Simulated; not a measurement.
# CO2H4F, BLYP: a self-consistent calculation at fixed positions

Program: an electronic-structure code (development build), plane waves with its own PAW datasets. The system is an isolated atom, molecule or cluster in a periodic box.

## Input

Lengths are in Å, energies in eV and positions fractional. Keys for the starting density, mixing and convergence are left out.

```yaml
crystal:
  lattice:
    - [13.350055, 0.0, 0.0]
    - [0.0, 12.205578, 0.0]
    - [0.0, 0.0, 12.108205]
  atoms:
    - { symbol: C, position: [0.488002909, 0.484028481, 0.45973812] }
    - { symbol: O, position: [0.592480594, 0.522331193, 0.467147744] }
    - { symbol: H, position: [0.624845861, 0.540835196, 0.533717624] }
    - { symbol: H, position: [0.632367764, 0.534247058, 0.405337575] }
    - { symbol: O, position: [0.421303312, 0.561482192, 0.515260085] }
    - { symbol: H, position: [0.424046289, 0.588754453, 0.594662425] }
    - { symbol: H, position: [0.367632236, 0.597896112, 0.481477579] }
    - { symbol: F, position: [0.485845369, 0.402103888, 0.512365064] }
kpoints:
  mp_grid: { grid: [1, 1, 1], shift: [0.0, 0.0, 0.0] }
magnetization:
  spin_polarized: false
scf:
  occupations: { method: fermi_dirac }
  lower_state_search: "off"
hamiltonian:
  pseudopotentials: { kind: paw }
  xc: blyp
total_charge: -1
basis:
  ecutwfc: 420
```

## Result

- Free energy: -2257.1981 eV per cell, -282.1498 eV per atom (its zero depends on the PAW datasets)
- Energy extrapolated to zero smearing: -2257.1246 eV per cell
- Valence electrons: 28
- k-points at the start of the run: 1
- Spin: not polarised

Electrons near each atom are the smooth valence density's integral over a sphere (radii in Å: C 1.06, O 0.95, H 0.66, F 0.96). The spheres may overlap, only waves up to 11 Å⁻¹ are summed, and the values aren't ionic charges.

| Atom | Electrons |
|---|---|
| C 1 | 5.61 |
| O 2 | 6.18 |
| H 3 | 1.10 |
| H 4 | 1.13 |
| O 5 | 6.12 |
| H 6 | 0.91 |
| H 7 | 1.11 |
| F 8 | 7.07 |

Long-wave Fourier components of the smooth valence density, as its integral over the cell times exp(-iG·r), in electrons:

| h k l | d, Å | Re | Im |
|---|---|---|---|
| 1 0 0 | 13.350 | -23.9 | -0.21 |
| 0 1 0 | 12.206 | -24.5 | 0.43 |
| 0 0 1 | 12.108 | -25.9 | -0.94 |
| 1 1 0 | 9.008 | 21.7 | 0.34 |
| 1 -1 0 | 9.008 | 20.6 | -0.80 |
| 1 0 1 | 8.969 | 23.9 | 1.08 |
| 1 0 -1 | 8.969 | 21.2 | -0.38 |
| 0 1 1 | 8.596 | 22.9 | 1.10 |
| 0 1 -1 | 8.596 | 23.0 | -1.23 |
| 1 1 1 | 7.227 | -21.7 | -1.29 |
| 1 1 -1 | 7.227 | -19.4 | -0.07 |
| 1 -1 1 | 7.227 | -20.8 | -0.41 |
| 1 -1 -1 | 7.227 | -18.3 | 2.09 |
| 2 0 0 | 6.675 | 15.5 | 1.23 |

This state isn't known to be the ground state.
